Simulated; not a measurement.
# FeAgCs2Cl6, PBE: a self-consistent calculation at fixed positions

Program: an electronic-structure code (development build), plane waves with its own PAW datasets. The cell is a known structure type with other elements put in, at an estimated volume. It was generated, and needn't be a real material.

## Input

Lengths are in Å, energies in eV and positions fractional. Keys for the starting density, mixing and convergence are left out.

```yaml
crystal:
  lattice:
    - [0.0, 5.07190974, 5.07190974]
    - [5.07190974, 0.0, 5.07190974]
    - [5.07190974, 5.07190974, 0.0]
  atoms:
    - { symbol: Fe, position: [0.0, 0.0, 0.0], spin: 5.0 }
    - { symbol: Ag, position: [0.5, 0.5, 0.5] }
    - { symbol: Cs, position: [0.25, 0.25, 0.25] }
    - { symbol: Cs, position: [0.75, 0.75, 0.75] }
    - { symbol: Cl, position: [0.771101039, 0.228898961, 0.228898961] }
    - { symbol: Cl, position: [0.228898961, 0.771101039, 0.771101039] }
    - { symbol: Cl, position: [0.228898961, 0.771101039, 0.228898961] }
    - { symbol: Cl, position: [0.771101039, 0.228898961, 0.771101039] }
    - { symbol: Cl, position: [0.228898961, 0.228898961, 0.771101039] }
    - { symbol: Cl, position: [0.771101039, 0.771101039, 0.228898961] }
kpoints:
  mp_grid: { grid: [3, 3, 3], shift: [0.0, 0.0, 0.0] }
magnetization:
  spin_polarized: true
scf:
  occupations: { method: gaussian, width: 0.0725 }
hamiltonian:
  pseudopotentials: { kind: paw }
  xc: pbe
basis:
  ecutwfc: 420
```

## Result

- Free energy: -29901.5632 eV per cell, -2990.1563 eV per atom (its zero depends on the PAW datasets)
- Energy extrapolated to zero smearing: -29901.5555 eV per cell
- Valence electrons: 95
- k-points at the start of the run: 14 (the crystal's symmetry wasn't imposed)
- Spin: collinear
- Total spin moment of the cell: about 4.5 μB

Electrons near each atom are the smooth valence density's integral over a sphere (radii in Å: Fe 1.40, Ag 1.40, Cs 1.40, Cl 1.28). The spheres may overlap, only waves up to 11 Å⁻¹ are summed, and the values aren't ionic charges. The spin moments are the program's own, from other spheres that don't overlap.

| Atom | Electrons | Spin moment, μB |
|---|---|---|
| Fe 1 | 15.54 | 3.52 |
| Ag 2 | 17.81 | 0.03 |
| Cs 3 | 6.70 | 0.00 |
| Cs 4 | 6.70 | 0.00 |
| Cl 5 | 6.25 | 0.09 |
| Cl 6 | 6.25 | 0.09 |
| Cl 7 | 6.25 | 0.08 |
| Cl 8 | 6.25 | 0.08 |
| Cl 9 | 6.25 | 0.08 |
| Cl 10 | 6.25 | 0.08 |

Long-wave Fourier components of the smooth valence density, as its integral over the cell times exp(-iG·r), in electrons:

| h k l | d, Å | Re | Im |
|---|---|---|---|
| 0 1 0 | 5.856 | 2.13 | 0.00 |
| 1 0 0 | 5.856 | 2.13 | 0.00 |
| 1 1 1 | 5.856 | 2.13 | 0.00 |
| 0 0 1 | 5.856 | 2.13 | 0.00 |
| 0 1 1 | 5.072 | 29.7 | 0.00 |
| 1 0 1 | 5.072 | 29.6 | 0.00 |
| 1 1 0 | 5.072 | 29.6 | 0.00 |
| 1 1 2 | 3.586 | 26.3 | 0.00 |
| 1 -1 0 | 3.586 | 26.3 | 0.00 |
| 0 1 -1 | 3.586 | 26.2 | 0.00 |
| 1 0 -1 | 3.586 | 26.3 | 0.00 |
| 1 2 1 | 3.586 | 26.3 | 0.00 |
| 2 1 1 | 3.586 | 26.2 | 0.00 |
| 0 1 2 | 3.058 | -2.38 | 0.00 |

This state isn't known to be the ground state.
